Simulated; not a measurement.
# Sn2N4Se4C4, r2SCAN: a self-consistent calculation at fixed positions

Program: an electronic-structure code (development build), plane waves with its own PAW datasets. The cell is a known structure type with other elements put in, at an estimated volume. It was generated, and needn't be a real material.

## Input

Lengths are in Å, energies in eV and positions fractional. Keys for the starting density, mixing and convergence are left out.

```yaml
crystal:
  lattice:
    - [5.794112, 0.0, 0.0]
    - [-0.292539, 5.027725, 0.0]
    - [1.930559, 1.367492, 10.204777]
  atoms:
    - { symbol: Sn, position: [0.1862, 0.1712, 0.2562] }
    - { symbol: Sn, position: [0.8138, 0.8288, 0.7438] }
    - { symbol: "N", position: [0.775, 0.083, 0.907] }
    - { symbol: "N", position: [0.225, 0.917, 0.093] }
    - { symbol: "N", position: [0.413, 0.863, 0.348] }
    - { symbol: "N", position: [0.587, 0.137, 0.652] }
    - { symbol: Se, position: [0.8602, 0.7348, 0.4042] }
    - { symbol: Se, position: [0.1398, 0.2652, 0.5958] }
    - { symbol: C, position: [0.597, 0.814, 0.371] }
    - { symbol: C, position: [0.403, 0.186, 0.629] }
    - { symbol: C, position: [0.747, 0.203, 0.999] }
    - { symbol: C, position: [0.253, 0.797, 0.001] }
    - { symbol: Se, position: [0.7159, 0.3773, 0.1245] }
    - { symbol: Se, position: [0.2841, 0.6227, 0.8755] }
kpoints:
  mp_grid: { grid: [3, 4, 2], shift: [0.5, 0.5, 0.0] }
magnetization:
  spin_polarized: false
scf:
  occupations: { method: fermi_dirac }
  lower_state_search: "off"
hamiltonian:
  pseudopotentials: { kind: paw }
  xc: r2scan
basis:
  ecutwfc: 500
```

## Result

- Free energy: -36531.3636 eV per cell, -2609.3831 eV per atom (its zero depends on the PAW datasets)
- Energy extrapolated to zero smearing: -36531.3636 eV per cell
- Valence electrons: 128
- k-points at the start of the run: 12
- Spin: not polarised

Electrons near each atom are the smooth valence density's integral over a sphere (radii in Å: Sn 1.40, N 1.02, Se 1.40, C 1.06). The spheres may overlap, only waves up to 11 Å⁻¹ are summed, and the values aren't ionic charges.

| Atom | Electrons |
|---|---|
| Sn 1 | 11.99 |
| Sn 2 | 11.99 |
| N 3 | 5.33 |
| N 4 | 5.33 |
| N 5 | 5.35 |
| N 6 | 5.35 |
| Se 7 | 15.48 |
| Se 8 | 15.48 |
| C 9 | 4.89 |
| C 10 | 4.89 |
| C 11 | 4.86 |
| C 12 | 4.86 |
| Se 13 | 15.52 |
| Se 14 | 15.52 |

Long-wave Fourier components of the smooth valence density, as its integral over the cell times exp(-iG·r), in electrons:

| h k l | d, Å | Re | Im |
|---|---|---|---|
| 0 0 1 | 10.205 | 0.34 | 0.00 |
| 1 0 0 | 5.676 | 9.21 | 0.00 |
| 1 0 1 | 5.425 | -5.56 | 0.00 |
| 0 0 2 | 5.102 | -5.43 | 0.00 |
| 0 1 0 | 4.983 | 5.76 | 0.00 |
| 0 1 1 | 4.732 | -14.0 | 0.00 |
| 1 0 -1 | 4.598 | -14.5 | 0.00 |
| 0 1 -1 | 4.260 | -3.85 | 0.00 |
| 1 0 2 | 4.221 | 2.24 | 0.00 |
| 1 -1 0 | 3.907 | 9.10 | 0.00 |
| 0 1 2 | 3.828 | -53.4 | 0.00 |
| 1 -1 1 | 3.684 | -52.2 | 0.00 |
| 1 1 1 | 3.655 | 16.5 | 0.00 |
| 1 -1 -1 | 3.614 | -3.68 | 0.00 |

This state isn't known to be the ground state.
